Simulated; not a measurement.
# Ba2Mg4Hf4Si4, r2SCAN: a self-consistent calculation at fixed positions

Program: an electronic-structure code (development build), plane waves with its own PAW datasets. The cell is a slab in vacuum. It was generated, and needn't be a real material.

## Input

Lengths are in Å, energies in eV and positions fractional. Keys for the starting density, mixing and convergence are left out.

```yaml
crystal:
  lattice:
    - [4.874614, 0.0, 0.0]
    - [2.420941, 4.080991, 0.0]
    - [0.0, 0.0, 27.16814]
  atoms:
    - { symbol: Ba, position: [0.766608, 0.670182, 0.289804] }
    - { symbol: Ba, position: [0.432319, 0.322748, 0.62146] }
    - { symbol: Mg, position: [0.706065, 0.724608, 0.154308] }
    - { symbol: Mg, position: [0.437165, 0.343793, 0.494679] }
    - { symbol: Mg, position: [0.086238, 0.040046, 0.08863] }
    - { symbol: Mg, position: [0.760868, 0.692575, 0.423259] }
    - { symbol: Hf, position: [0.377953, 0.355144, 0.052543] }
    - { symbol: Hf, position: [0.11338, 0.037858, 0.3845] }
    - { symbol: Hf, position: [0.411059, 0.370729, 0.190621] }
    - { symbol: Hf, position: [0.104537, 0.98755, 0.52795] }
    - { symbol: Si, position: [0.69149, 0.756246, 0.053041] }
    - { symbol: Si, position: [0.401923, 0.352135, 0.378049] }
    - { symbol: Si, position: [0.071274, 0.036016, 0.19396] }
    - { symbol: Si, position: [0.810153, 0.621592, 0.534036] }
kpoints:
  mp_grid: { grid: [4, 5, 1], shift: [0.5, 0.0, 0.0] }
magnetization:
  spin_polarized: false
scf:
  occupations: { method: fermi_dirac }
  lower_state_search: "off"
hamiltonian:
  pseudopotentials: { kind: paw }
  xc: r2scan
basis:
  ecutwfc: 500
```

## Result

- Free energy: -85118.7000 eV per cell, -6079.9071 eV per atom (its zero depends on the PAW datasets)
- Energy extrapolated to zero smearing: -85118.4389 eV per cell
- Valence electrons: 180
- k-points at the start of the run: 10
- Spin: not polarised

Electrons near each atom are the smooth valence density's integral over a sphere (radii in Å: Ba 1.40, Mg 1.40, Hf 1.40, Si 1.40). The spheres may overlap, only waves up to 11 Å⁻¹ are summed, and the values aren't ionic charges.

| Atom | Electrons |
|---|---|
| Ba 1 | 7.36 |
| Ba 2 | 7.34 |
| Mg 3 | 9.01 |
| Mg 4 | 8.98 |
| Mg 5 | 9.01 |
| Mg 6 | 8.94 |
| Hf 7 | 23.93 |
| Hf 8 | 23.92 |
| Hf 9 | 23.89 |
| Hf 10 | 23.93 |
| Si 11 | 3.38 |
| Si 12 | 3.30 |
| Si 13 | 3.29 |
| Si 14 | 3.30 |

Long-wave Fourier components of the smooth valence density, as its integral over the cell times exp(-iG·r), in electrons:

| h k l | d, Å | Re | Im |
|---|---|---|---|
| 0 0 1 | 27.168 | -26.7 | -73.1 |
| 0 0 2 | 13.584 | 40.3 | -32.9 |
| 0 0 3 | 9.056 | -26.9 | -28.5 |
| 0 0 4 | 6.792 | -7.18 | -9.87 |
| 0 0 5 | 5.434 | 18.4 | 6.01 |
| 0 0 6 | 4.528 | 6.23 | -62.6 |
| 1 0 0 | 4.192 | -6.60 | -37.9 |
| 1 1 0 | 4.178 | 16.3 | 11.4 |
| 1 0 1 | 4.143 | -41.4 | 10.5 |
| 1 0 -1 | 4.143 | -24.2 | -5.03 |
| 1 1 1 | 4.129 | -14.8 | 34.6 |
| 1 1 -1 | 4.129 | -23.2 | 30.3 |
| 0 1 0 | 4.081 | 7.63 | -26.1 |
| 0 1 1 | 4.036 | -40.8 | -6.45 |

This state isn't known to be the ground state.
